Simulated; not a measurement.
# S8Sc4F2, a composed functional: a self-consistent calculation at fixed positions

Program: an electronic-structure code (development build), plane waves with its own PAW datasets. The cell is a known structure type with other elements put in, at an estimated volume. It was generated, and needn't be a real material.

## Input

Lengths are in Å, energies in eV and positions fractional. Keys for the starting density, mixing and convergence are left out.

```yaml
crystal:
  lattice:
    - [0.0, 5.234667, 5.234667]
    - [5.234667, 0.0, 5.234667]
    - [5.234667, 5.234667, 0.0]
  atoms:
    - { symbol: S, position: [0.25737, 0.25737, 0.25737] }
    - { symbol: S, position: [0.27211, 0.74263, 0.74263] }
    - { symbol: S, position: [0.25737, 0.25737, 0.72789] }
    - { symbol: S, position: [0.74263, 0.27211, 0.74263] }
    - { symbol: S, position: [0.72789, 0.25737, 0.25737] }
    - { symbol: S, position: [0.74263, 0.74263, 0.74263] }
    - { symbol: S, position: [0.25737, 0.72789, 0.25737] }
    - { symbol: S, position: [0.74263, 0.74263, 0.27211] }
    - { symbol: Sc, position: [0.5, 0.5, 0.5] }
    - { symbol: Sc, position: [0.0, 0.5, 0.5] }
    - { symbol: Sc, position: [0.5, 0.5, 0.0] }
    - { symbol: Sc, position: [0.5, 0.0, 0.5] }
    - { symbol: F, position: [0.125, 0.125, 0.125] }
    - { symbol: F, position: [0.875, 0.875, 0.875] }
kpoints:
  mp_grid: { grid: [3, 3, 3], shift: [0.0, 0.0, 0.0] }
magnetization:
  spin_polarized: false
scf:
  occupations: { method: tetrahedron }
  lower_state_search: "off"
hamiltonian:
  pseudopotentials: { kind: paw }
  xc: { exchange: slater, correlation: none }
basis:
  ecutwfc: 420
```

## Result

- Free energy: -16418.9478 eV per cell, -1172.7820 eV per atom (its zero depends on the PAW datasets)
- Valence electrons: 106
- k-points at the start of the run: 4
- Spin: not polarised

Electrons near each atom are the smooth valence density's integral over a sphere (radii in Å: S 1.32, Sc 1.40, F 0.96). The spheres may overlap, only waves up to 11 Å⁻¹ are summed, and the values aren't ionic charges.

| Atom | Electrons |
|---|---|
| S 1 | 5.17 |
| S 2 | 5.17 |
| S 3 | 5.17 |
| S 4 | 5.17 |
| S 5 | 5.17 |
| S 6 | 5.17 |
| S 7 | 5.17 |
| S 8 | 5.17 |
| Sc 9 | 9.73 |
| Sc 10 | 9.73 |
| Sc 11 | 9.73 |
| Sc 12 | 9.73 |
| F 13 | 6.45 |
| F 14 | 6.45 |

Long-wave Fourier components of the smooth valence density, as its integral over the cell times exp(-iG·r), in electrons:

| h k l | d, Å | Re | Im |
|---|---|---|---|
| 0 0 1 | 6.045 | -11.9 | 0.00 |
| 0 1 0 | 6.045 | -11.9 | 0.00 |
| 1 0 0 | 6.045 | -11.9 | 0.00 |
| 1 1 1 | 6.045 | 11.9 | 0.00 |
| 0 1 -1 | 3.701 | 12.0 | 0.00 |
| 1 0 -1 | 3.701 | 12.0 | 0.00 |
| 1 1 2 | 3.701 | -12.0 | 0.00 |
| 1 -1 0 | 3.701 | 12.0 | 0.00 |
| 1 2 1 | 3.701 | -12.0 | 0.00 |
| 2 1 1 | 3.701 | -12.0 | 0.00 |
| 0 1 2 | 3.157 | -20.2 | 0.00 |
| 0 2 1 | 3.157 | -20.2 | 0.00 |
| 1 0 2 | 3.157 | -20.2 | 0.00 |
| 1 1 -1 | 3.157 | 20.2 | 0.00 |

This state isn't known to be the ground state.
